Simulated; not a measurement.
# Te8Ni2Ho2, PBE +U: a self-consistent calculation at fixed positions

Program: an electronic-structure code (development build), plane waves with its own PAW datasets. The cell is a known structure type with other elements put in, at an estimated volume. It was generated, and needn't be a real material.

## Input

Lengths are in Å, energies in eV and positions fractional. Keys for the starting density, mixing and convergence are left out.

```yaml
crystal:
  lattice:
    - [4.74339, 0.0, 0.0]
    - [2.371695, -8.940157, 0.0]
    - [0.0, 0.0, -7.642128]
  atoms:
    - { symbol: Te, position: [0.5, 0.0, 0.0] }
    - { symbol: Te, position: [0.5, 0.0, 0.5] }
    - { symbol: Ni, position: [0.77329, 0.45342, 0.75] }
    - { symbol: Ni, position: [0.22671, 0.54658, 0.25] }
    - { symbol: Te, position: [0.31135, 0.3773, 0.9506] }
    - { symbol: Te, position: [0.68865, 0.6227, 0.4506] }
    - { symbol: Te, position: [0.68865, 0.6227, 0.0494] }
    - { symbol: Te, position: [0.31135, 0.3773, 0.5494] }
    - { symbol: Ho, position: [0.11786, 0.76428, 0.75] }
    - { symbol: Ho, position: [0.88214, 0.23572, 0.25] }
    - { symbol: Te, position: [0.92409, 0.15182, 0.75] }
    - { symbol: Te, position: [0.07591, 0.84818, 0.25] }
kpoints:
  mp_grid: { grid: [4, 2, 3], shift: [0.5, 0.5, 0.0] }
magnetization:
  spin_polarized: false
scf:
  occupations: { method: fermi_dirac }
hamiltonian:
  pseudopotentials: { kind: paw }
  xc: pbe
  hubbard:
    projectors: all-electron-ortho-atomic
    sites:
      - { species: Ho, l: f, u_eff: 4.8 }
      - { species: Ni, l: d, u_eff: 5.3 }
basis:
  ecutwfc: 420
```

## Result

- Free energy: -90146.0996 eV per cell, -7512.1750 eV per atom (its zero depends on the PAW datasets)
- Energy extrapolated to zero smearing: -90145.8437 eV per cell
- Valence electrons: 206
- k-points at the start of the run: 12 (the crystal's symmetry wasn't imposed)
- Spin: not polarised

Electrons near each atom are the smooth valence density's integral over a sphere (radii in Å: Te 1.40, Ni 1.38, Ho 1.40). The spheres may overlap, only waves up to 11 Å⁻¹ are summed, and the values aren't ionic charges.

| Atom | Electrons |
|---|---|
| Te 1 | 13.98 |
| Te 2 | 13.99 |
| Ni 3 | 17.51 |
| Ni 4 | 17.51 |
| Te 5 | 14.02 |
| Te 6 | 14.02 |
| Te 7 | 14.02 |
| Te 8 | 14.02 |
| Ho 9 | 18.79 |
| Ho 10 | 18.79 |
| Te 11 | 14.00 |
| Te 12 | 14.00 |

Eigenvalues of the Hubbard occupation matrices (for one spin):

- Ni 3 3d: 0.89 0.90 0.93 0.93 0.94
- Ni 4 3d: 0.89 0.90 0.93 0.93 0.94
- Ho 9 4f: 0.00 0.40 1.00 1.00 1.00 1.00 1.00
- Ho 10 4f: 0.00 0.41 1.00 1.00 1.00 1.00 1.00

Long-wave Fourier components of the smooth valence density, as its integral over the cell times exp(-iG·r), in electrons:

| h k l | d, Å | Re | Im |
|---|---|---|---|
| 0 1 0 | 8.940 | -25.5 | 0.00 |
| 0 1 1 | 5.809 | 7.18 | 0.00 |
| 0 1 -1 | 5.809 | -7.18 | 0.00 |
| 1 0 0 | 4.585 | 7.95 | 0.00 |
| 1 1 0 | 4.585 | 7.96 | 0.00 |
| 0 2 0 | 4.470 | 11.6 | 0.00 |
| 1 0 1 | 3.932 | -6.54 | 0.00 |
| 1 0 -1 | 3.932 | 6.55 | 0.00 |
| 1 1 1 | 3.932 | 6.55 | 0.00 |
| 1 1 -1 | 3.932 | -6.54 | 0.00 |
| 0 2 1 | 3.858 | -14.7 | 0.00 |
| 0 2 -1 | 3.858 | 14.7 | 0.00 |
| 0 0 2 | 3.821 | -24.7 | 0.00 |
| 1 2 0 | 3.712 | -9.93 | 0.00 |

This state isn't known to be the ground state.
